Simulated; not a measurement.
# Rh2La2In4, PBE0: a self-consistent calculation at fixed positions

Program: an electronic-structure code (development build), plane waves with its own PAW datasets. The cell is strained, with displaced atoms. It was generated, and needn't be a real material.

## Input

Lengths are in Å, energies in eV and positions fractional. Keys for the starting density, mixing and convergence are left out.

```yaml
crystal:
  lattice:
    - [4.472513, 0.021043, 0.034617]
    - [2.212178, -5.126969, 0.036861]
    - [-0.06141, 0.030314, -7.929829]
  atoms:
    - { symbol: Rh, position: [0.783657, 0.430698, 0.756668] }
    - { symbol: Rh, position: [0.218082, 0.570877, 0.247788] }
    - { symbol: La, position: [0.058052, 0.866072, 0.741369] }
    - { symbol: La, position: [0.911523, 0.138014, 0.248992] }
    - { symbol: In, position: [0.35555, 0.314147, 0.950096] }
    - { symbol: In, position: [0.646436, 0.701708, 0.441322] }
    - { symbol: In, position: [0.633383, 0.704226, 0.050879] }
    - { symbol: In, position: [0.357667, 0.29273, 0.543203] }
kpoints:
  mp_grid: { grid: [3, 2, 1], shift: [0, 0, 0] }
magnetization:
  spin_polarized: false
scf:
  occupations: { method: fermi_dirac }
hamiltonian:
  pseudopotentials: { kind: paw }
  xc: pbe0
basis:
  ecutwfc: 420
```

## Result

The hybrid ran on the mesh above. Its free energy and density were then corrected to a 5×4×3 mesh, by adding the change that a PBE run showed between the two meshes.

- Free energy: -47725.7555 eV per cell, -5965.7194 eV per atom (its zero depends on the PAW datasets)
- Valence electrons: 108
- k-points at the start of the run: 4
- Spin: not polarised

Electrons near each atom are the smooth valence density's integral over a sphere (radii in Å: Rh 1.40, La 1.40, In 1.40). The spheres may overlap, only waves up to 11 Å⁻¹ are summed, and the values aren't ionic charges.

| Atom | Electrons |
|---|---|
| Rh 1 | 16.38 |
| Rh 2 | 16.43 |
| La 3 | 8.19 |
| La 4 | 8.21 |
| In 5 | 11.59 |
| In 6 | 11.58 |
| In 7 | 11.59 |
| In 8 | 11.56 |

Long-wave Fourier components of the smooth valence density, as its integral over the cell times exp(-iG·r), in electrons:

| h k l | d, Å | Re | Im |
|---|---|---|---|
| 0 0 1 | 7.929 | 0.50 | -1.19 |
| 0 1 0 | 5.137 | -29.6 | 0.30 |
| 0 1 -1 | 4.327 | -15.4 | 0.16 |
| 0 1 1 | 4.296 | 11.6 | 0.37 |
| 1 0 0 | 4.115 | -7.66 | 0.75 |
| 1 1 0 | 4.086 | -3.32 | 1.04 |
| 0 0 2 | 3.965 | -7.94 | 1.38 |
| 1 0 -1 | 3.669 | 10.6 | -1.05 |
| 1 1 -1 | 3.658 | -9.69 | -0.43 |
| 1 0 1 | 3.636 | -11.7 | 1.35 |
| 1 1 1 | 3.607 | 12.1 | -0.47 |
| 0 1 -2 | 3.150 | 6.28 | 1.16 |
| 0 1 2 | 3.127 | 7.51 | -2.65 |
| 1 0 -2 | 2.871 | -24.0 | -0.81 |

This state isn't known to be the ground state.
